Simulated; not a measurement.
# Mn2Ir2, a composed functional: a self-consistent calculation at fixed positions

Program: an electronic-structure code (development build), plane waves with its own PAW datasets. The cell is strained, with displaced atoms. It was generated, and needn't be a real material.

## Input

Lengths are in Å, energies in eV and positions fractional. Keys for the starting density, mixing and convergence are left out.

```yaml
crystal:
  lattice:
    - [3.914986, 0.035718, -0.041498]
    - [0.035718, 3.954948, -0.010994]
    - [-0.039216, -0.01039, 3.683445]
  atoms:
    - { symbol: Mn, position: [0.999214, 0.497496, 0.477533] }
    - { symbol: Mn, position: [0.536824, 0.984209, 0.486353] }
    - { symbol: Ir, position: [0.01381, 0.971603, 0.008475] }
    - { symbol: Ir, position: [0.470005, 0.521231, 0.021097] }
kpoints:
  mp_grid: { grid: [5, 5, 5], shift: [0.5, 0.0, 0.0] }
magnetization:
  spin_polarized: false
scf:
  occupations: { method: gaussian, width: 0.0219 }
  lower_state_search: "off"
hamiltonian:
  pseudopotentials: { kind: paw }
  xc: { exchange: r2scan, correlation: pbe }
basis:
  ecutwfc: 500
```

## Result

- Free energy: -31698.4636 eV per cell, -7924.6159 eV per atom (its zero depends on the PAW datasets)
- Energy extrapolated to zero smearing: -31698.4631 eV per cell
- Valence electrons: 64
- k-points at the start of the run: 63
- Spin: not polarised

Electrons near each atom are the smooth valence density's integral over a sphere (radii in Å: Mn 1.40, Ir 1.40). The spheres may overlap, only waves up to 11 Å⁻¹ are summed, and the values aren't ionic charges.

| Atom | Electrons |
|---|---|
| Mn 1 | 14.69 |
| Mn 2 | 14.67 |
| Ir 3 | 16.08 |
| Ir 4 | 16.08 |

Long-wave Fourier components of the smooth valence density, as its integral over the cell times exp(-iG·r), in electrons:

| h k l | d, Å | Re | Im |
|---|---|---|---|
| 0 1 0 | 3.954 | -0.15 | 4.86 |
| 1 0 0 | 3.914 | 0.49 | -0.56 |
| 0 0 1 | 3.683 | 0.36 | -4.85 |
| 1 1 0 | 2.807 | -1.30 | 2.49 |
| 1 -1 0 | 2.757 | -1.71 | 3.82 |
| 1 0 -1 | 2.711 | 0.05 | -4.85 |
| 0 1 -1 | 2.702 | -0.30 | 0.70 |
| 0 1 1 | 2.688 | 0.29 | 3.17 |
| 1 0 1 | 2.654 | -0.07 | -4.51 |
| 1 1 -1 | 2.253 | 30.0 | -0.52 |
| 1 -1 -1 | 2.219 | 28.2 | -3.02 |
| 1 1 1 | 2.212 | 29.7 | 0.68 |
| 1 -1 1 | 2.195 | 28.7 | -1.74 |
| 0 2 0 | 1.977 | 25.1 | 2.15 |

This state isn't known to be the ground state.
